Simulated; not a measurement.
# InCd4As3, r2SCAN with spin-orbit coupling: a self-consistent calculation at fixed positions

Program: an electronic-structure code (development build), plane waves with its own PAW datasets. The cell is a known structure type with other elements put in, at an estimated volume. It was generated, and needn't be a real material.

## Input

Lengths are in Å, energies in eV and positions fractional. Keys for the starting density, mixing and convergence are left out.

```yaml
crystal:
  lattice:
    - [4.392736, 0.0, 0.0]
    - [0.0, 4.392736, 0.0]
    - [0.0, 0.0, 10.904441]
  atoms:
    - { symbol: In, position: [0.0, 0.0, 0.5] }
    - { symbol: Cd, position: [0.0, 0.5, 0.15912] }
    - { symbol: Cd, position: [0.5, 0.0, 0.15912] }
    - { symbol: Cd, position: [0.0, 0.5, 0.84088] }
    - { symbol: Cd, position: [0.5, 0.0, 0.84088] }
    - { symbol: As, position: [0.5, 0.5, 0.29233] }
    - { symbol: As, position: [0.5, 0.5, 0.70767] }
    - { symbol: As, position: [0.0, 0.0, 0.0] }
kpoints:
  mp_grid: { grid: [4, 4, 2], shift: [0.5, 0.5, 0.5] }
magnetization:
  noncollinear: true
  spin_orbit: true
scf:
  occupations: { method: methfessel_paxton, width: 0.0713 }
hamiltonian:
  pseudopotentials: { kind: paw_fr }
  xc: r2scan
basis:
  ecutwfc: 500
```

## Result

- Free energy: -53227.6416 eV per cell, -6653.4552 eV per atom (its zero depends on the PAW datasets)
- Energy extrapolated to zero smearing: -53227.6416 eV per cell
- Valence electrons: 138
- k-points at the start of the run: 3
- Spin: spinor wavefunctions, with every site's spin moment under 0.01 μB

Electrons near each atom are the smooth valence density's integral over a sphere (radii in Å: In 1.40, Cd 1.40, As 1.40). The spheres may overlap, only waves up to 11 Å⁻¹ are summed, and the values aren't ionic charges.

| Atom | Electrons |
|---|---|
| In 1 | 11.16 |
| Cd 2 | 18.80 |
| Cd 3 | 18.80 |
| Cd 4 | 18.80 |
| Cd 5 | 18.80 |
| As 6 | 14.10 |
| As 7 | 14.10 |
| As 8 | 14.20 |

Long-wave Fourier components of the smooth valence density, as its integral over the cell times exp(-iG·r), in electrons:

| h k l | d, Å | Re | Im |
|---|---|---|---|
| 0 0 1 | 10.904 | 36.2 | 0.00 |
| 0 0 2 | 5.452 | -27.9 | 0.00 |
| 0 1 0 | 4.393 | -2.75 | 0.00 |
| 1 0 0 | 4.393 | -2.75 | 0.00 |
| 0 1 1 | 4.075 | 8.94 | 0.00 |
| 0 1 -1 | 4.075 | 8.94 | 0.00 |
| 1 0 1 | 4.075 | 8.94 | 0.00 |
| 1 0 -1 | 4.075 | 8.94 | 0.00 |
| 0 0 3 | 3.635 | -40.7 | 0.00 |
| 0 1 2 | 3.421 | 38.1 | 0.00 |
| 0 1 -2 | 3.421 | 38.1 | 0.00 |
| 1 0 2 | 3.421 | 38.1 | 0.00 |
| 1 0 -2 | 3.421 | 38.1 | 0.00 |
| 1 1 0 | 3.106 | -16.3 | 0.00 |

This state isn't known to be the ground state.
